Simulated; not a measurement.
# CBr4, LC-ωPBE: a self-consistent calculation at fixed positions

Program: an electronic-structure code (development build), plane waves with its own PAW datasets. The system is an isolated atom, molecule or cluster in a periodic box.

## Input

Lengths are in Å, energies in eV and positions fractional. Keys for the starting density, mixing and convergence are left out.

```yaml
crystal:
  lattice:
    - [12.992558, 0.0, 0.0]
    - [0.0, 12.899471, 0.0]
    - [0.0, 0.0, 13.182737]
  atoms:
    - { symbol: C, position: [0.479161629, 0.461071419, 0.511983438] }
    - { symbol: Br, position: [0.490473623, 0.608993934, 0.532562113] }
    - { symbol: Br, position: [0.611795353, 0.391006066, 0.51252178] }
    - { symbol: Br, position: [0.407344358, 0.429997156, 0.382604271] }
    - { symbol: Br, position: [0.388204647, 0.397852187, 0.617395729] }
kpoints:
  mp_grid: { grid: [1, 1, 1], shift: [0, 0, 0] }
magnetization:
  spin_polarized: false
scf:
  occupations: { method: fixed }
hamiltonian:
  pseudopotentials: { kind: paw }
  xc: lc_wpbe
basis:
  ecutwfc: 420
```

## Result

- Free energy: -11386.0797 eV per cell, -2277.2159 eV per atom (its zero depends on the PAW datasets)
- Valence electrons: 32
- k-points at the start of the run: 1
- Spin: not polarised

Electrons near each atom are the smooth valence density's integral over a sphere (radii in Å: C 1.06, Br 1.40). The spheres may overlap, only waves up to 11 Å⁻¹ are summed, and the values aren't ionic charges.

| Atom | Electrons |
|---|---|
| C 1 | 3.77 |
| Br 2 | 6.18 |
| Br 3 | 6.17 |
| Br 4 | 6.14 |
| Br 5 | 6.13 |

Long-wave Fourier components of the smooth valence density, as its integral over the cell times exp(-iG·r), in electrons:

| h k l | d, Å | Re | Im |
|---|---|---|---|
| 0 0 1 | 13.183 | -26.9 | 2.16 |
| 1 0 0 | 12.993 | -26.2 | -4.57 |
| 0 1 0 | 12.899 | -25.4 | -7.74 |
| 1 0 1 | 9.254 | 22.4 | 0.81 |
| 1 0 -1 | 9.254 | 22.0 | 4.08 |
| 0 1 1 | 9.220 | 21.7 | 4.57 |
| 0 1 -1 | 9.220 | 21.0 | 7.03 |
| 1 1 0 | 9.154 | 19.7 | 9.17 |
| 1 -1 0 | 9.154 | 22.1 | -1.14 |
| 1 1 1 | 7.519 | -17.3 | -5.47 |
| 1 1 -1 | 7.519 | -17.5 | -6.53 |
| 1 -1 1 | 7.519 | -17.9 | 2.74 |
| 1 -1 -1 | 7.519 | -17.9 | 0.15 |
| 0 0 2 | 6.591 | 15.5 | -3.66 |

This state isn't known to be the ground state.
